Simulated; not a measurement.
# Pt4P8, PBE with spin-orbit coupling: a self-consistent calculation at fixed positions

Program: an electronic-structure code (development build), plane waves with its own PAW datasets. The cell is strained, with displaced atoms. It was generated, and needn't be a real material.

## Input

Lengths are in Å, energies in eV and positions fractional. Keys for the starting density, mixing and convergence are left out.

```yaml
crystal:
  lattice:
    - [5.81714, -0.010028, 0.004816]
    - [-0.010028, 5.811243, 0.015814]
    - [0.004816, 0.015814, 5.80998]
  atoms:
    - { symbol: Pt, position: [0.020636, 0.982426, 0.021631] }
    - { symbol: Pt, position: [0.510888, 0.984915, 0.483792] }
    - { symbol: Pt, position: [0.494045, 0.454882, 0.030098] }
    - { symbol: Pt, position: [0.028586, 0.503651, 0.538356] }
    - { symbol: P, position: [0.39303, 0.377635, 0.378607] }
    - { symbol: P, position: [0.120903, 0.605565, 0.874211] }
    - { symbol: P, position: [0.914097, 0.14004, 0.589064] }
    - { symbol: P, position: [0.577044, 0.878157, 0.112928] }
    - { symbol: P, position: [0.578103, 0.613713, 0.61536] }
    - { symbol: P, position: [0.885549, 0.396416, 0.113352] }
    - { symbol: P, position: [0.127502, 0.920527, 0.388124] }
    - { symbol: P, position: [0.382067, 0.100207, 0.876467] }
kpoints:
  mp_grid: { grid: [3, 3, 3], shift: [0.5, 0.0, 0.0] }
magnetization:
  noncollinear: true
  spin_orbit: true
scf:
  occupations: { method: fermi_dirac }
hamiltonian:
  pseudopotentials: { kind: paw_fr }
  xc: pbe
basis:
  ecutwfc: 420
```

## Result

- Free energy: -56281.0334 eV per cell, -4690.0861 eV per atom (its zero depends on the PAW datasets)
- Energy extrapolated to zero smearing: -56281.0267 eV per cell
- Valence electrons: 112
- k-points at the start of the run: 14
- Spin: spinor wavefunctions, with every site's spin moment under 0.01 μB

Electrons near each atom are the smooth valence density's integral over a sphere (radii in Å: Pt 1.40, P 1.39). The spheres may overlap, only waves up to 11 Å⁻¹ are summed, and the values aren't ionic charges.

| Atom | Electrons |
|---|---|
| Pt 1 | 17.19 |
| Pt 2 | 17.38 |
| Pt 3 | 17.42 |
| Pt 4 | 17.41 |
| P 5 | 5.16 |
| P 6 | 5.16 |
| P 7 | 4.90 |
| P 8 | 4.79 |
| P 9 | 4.68 |
| P 10 | 4.61 |
| P 11 | 5.09 |
| P 12 | 4.93 |

Long-wave Fourier components of the smooth valence density, as its integral over the cell times exp(-iG·r), in electrons:

| h k l | d, Å | Re | Im |
|---|---|---|---|
| 1 0 0 | 5.817 | -1.20 | -6.50 |
| 0 1 0 | 5.811 | 0.44 | -1.62 |
| 0 0 1 | 5.810 | -0.42 | -3.05 |
| 0 1 1 | 4.120 | -1.03 | -7.25 |
| 1 -1 0 | 4.118 | -0.77 | -1.79 |
| 1 0 1 | 4.114 | 1.04 | 4.90 |
| 1 0 -1 | 4.107 | -0.85 | -5.98 |
| 1 1 0 | 4.104 | -0.16 | 3.71 |
| 0 1 -1 | 4.098 | 0.79 | 1.73 |
| 1 -1 -1 | 3.364 | 39.5 | -4.09 |
| 1 1 1 | 3.360 | 37.9 | -3.56 |
| 1 -1 1 | 3.356 | 36.4 | -15.3 |
| 1 1 -1 | 3.344 | 38.3 | 7.14 |
| 2 0 0 | 2.909 | 44.2 | -6.77 |

This state isn't known to be the ground state.
